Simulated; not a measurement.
# Ge2ThRu2, PBE: a self-consistent calculation at fixed positions

Program: an electronic-structure code (development build), plane waves with its own PAW datasets. The cell matches entry 1539361 of the Crystallography Open Database, at 1.009 times its volume per atom.

## Input

Lengths are in Å, energies in eV and positions fractional. Keys for the starting density, mixing and convergence are left out.

```yaml
crystal:
  lattice:
    - [0.0, 4.276806, 0.0]
    - [4.276806, 0.0, 0.0]
    - [2.138403, 2.138403, -4.985929]
  atoms:
    - { symbol: Ge, position: [0.375, 0.375, 0.25] }
    - { symbol: Ge, position: [0.625, 0.625, 0.75] }
    - { symbol: Th, position: [0.0, 0.0, 0.0] }
    - { symbol: Ru, position: [0.75, 0.25, 0.5] }
    - { symbol: Ru, position: [0.25, 0.75, 0.5] }
kpoints:
  mp_grid: { grid: [5, 5, 4], shift: [0.0, 0.0, 0.0] }
magnetization:
  spin_polarized: false
scf:
  occupations: { method: fermi_dirac, width: 0.0256 }
  lower_state_search: "off"
hamiltonian:
  pseudopotentials: { kind: paw }
  xc: pbe
basis:
  ecutwfc: 420
```

## Result

- Free energy: -33584.3423 eV per cell, -6716.8685 eV per atom (its zero depends on the PAW datasets)
- Energy extrapolated to zero smearing: -33584.3395 eV per cell
- Valence electrons: 72
- k-points at the start of the run: 33
- Spin: not polarised

Electrons near each atom are the smooth valence density's integral over a sphere (radii in Å: Ge 1.40, Th 1.40, Ru 1.40). The spheres may overlap, only waves up to 11 Å⁻¹ are summed, and the values aren't ionic charges.

| Atom | Electrons |
|---|---|
| Ge 1 | 13.48 |
| Ge 2 | 13.48 |
| Th 3 | 8.45 |
| Ru 4 | 15.36 |
| Ru 5 | 15.36 |

Long-wave Fourier components of the smooth valence density, as its integral over the cell times exp(-iG·r), in electrons:

| h k l | d, Å | Re | Im |
|---|---|---|---|
| 0 0 1 | 4.986 | -18.8 | 0.00 |
| 0 1 0 | 3.931 | -9.68 | 0.00 |
| 0 1 1 | 3.931 | -9.68 | 0.00 |
| 1 0 0 | 3.931 | -9.68 | 0.00 |
| 1 0 1 | 3.931 | -9.68 | 0.00 |
| 1 1 1 | 3.024 | 3.74 | 0.00 |
| 1 -1 0 | 3.024 | 3.74 | 0.00 |
| 0 1 2 | 2.624 | 15.4 | 0.00 |
| 0 1 -1 | 2.624 | 15.3 | 0.00 |
| 1 0 2 | 2.624 | 15.4 | 0.00 |
| 1 0 -1 | 2.624 | 15.3 | 0.00 |
| 1 1 0 | 2.586 | 19.2 | 0.00 |
| 1 1 2 | 2.586 | 19.2 | 0.00 |
| 1 -1 1 | 2.586 | 19.2 | 0.00 |

This state isn't known to be the ground state.
